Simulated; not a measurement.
# Cl4Ir, PBEsol: a self-consistent calculation at fixed positions

Program: an electronic-structure code (development build), plane waves with its own PAW datasets. The cell is a known structure type with other elements put in, then strained and with its atoms displaced. It was generated, and needn't be a real material.

## Input

Lengths are in Å, energies in eV and positions fractional. Keys for the starting density, mixing and convergence are left out.

```yaml
crystal:
  lattice:
    - [4.076396, 4.359655, -0.026283]
    - [4.072962, -4.356384, 0.017354]
    - [0.004009, 0.018658, -3.653957]
  atoms:
    - { symbol: Cl, position: [0.211923, 0.864906, 0.574888] }
    - { symbol: Cl, position: [0.845472, 0.183907, 0.403207] }
    - { symbol: Ir, position: [0.989022, 0.001768, 0.991543] }
    - { symbol: Cl, position: [0.278419, 0.318781, 0.003192] }
    - { symbol: Cl, position: [0.675377, 0.678977, 0.994631] }
kpoints:
  mp_grid: { grid: [3, 3, 5], shift: [0.0, 0.0, 0.5] }
magnetization:
  spin_polarized: false
scf:
  occupations: { method: fermi_dirac }
  lower_state_search: "off"
hamiltonian:
  pseudopotentials: { kind: paw }
  xc: pbesol
basis:
  ecutwfc: 420
```

## Result

- Free energy: -16042.3058 eV per cell, -3208.4612 eV per atom (its zero depends on the PAW datasets)
- Energy extrapolated to zero smearing: -16042.2164 eV per cell
- Valence electrons: 45
- k-points at the start of the run: 23
- Spin: not polarised

Electrons near each atom are the smooth valence density's integral over a sphere (radii in Å: Cl 1.28, Ir 1.40). The spheres may overlap, only waves up to 11 Å⁻¹ are summed, and the values aren't ionic charges.

| Atom | Electrons |
|---|---|
| Cl 1 | 6.23 |
| Cl 2 | 6.40 |
| Ir 3 | 16.07 |
| Cl 4 | 6.08 |
| Cl 5 | 6.03 |

Long-wave Fourier components of the smooth valence density, as its integral over the cell times exp(-iG·r), in electrons:

| h k l | d, Å | Re | Im |
|---|---|---|---|
| 1 0 0 | 5.955 | 15.4 | -0.41 |
| 0 1 0 | 5.950 | 15.6 | -1.13 |
| 1 -1 0 | 4.358 | 17.2 | 2.53 |
| 1 1 0 | 4.075 | 14.0 | -3.34 |
| 0 0 1 | 3.654 | 12.8 | 0.17 |
| 1 0 1 | 3.126 | 8.57 | 0.79 |
| 0 1 -1 | 3.121 | 7.11 | -0.62 |
| 0 1 1 | 3.106 | 0.53 | 0.89 |
| 1 0 -1 | 3.103 | 2.38 | 1.35 |
| 2 0 0 | 2.978 | 0.26 | 1.28 |
| 0 2 0 | 2.975 | 2.72 | 0.48 |
| 1 -1 1 | 2.814 | 20.8 | 2.37 |
| 1 -1 -1 | 2.786 | 15.2 | 1.04 |
| 2 -1 0 | 2.737 | 1.95 | 2.25 |

This state isn't known to be the ground state.
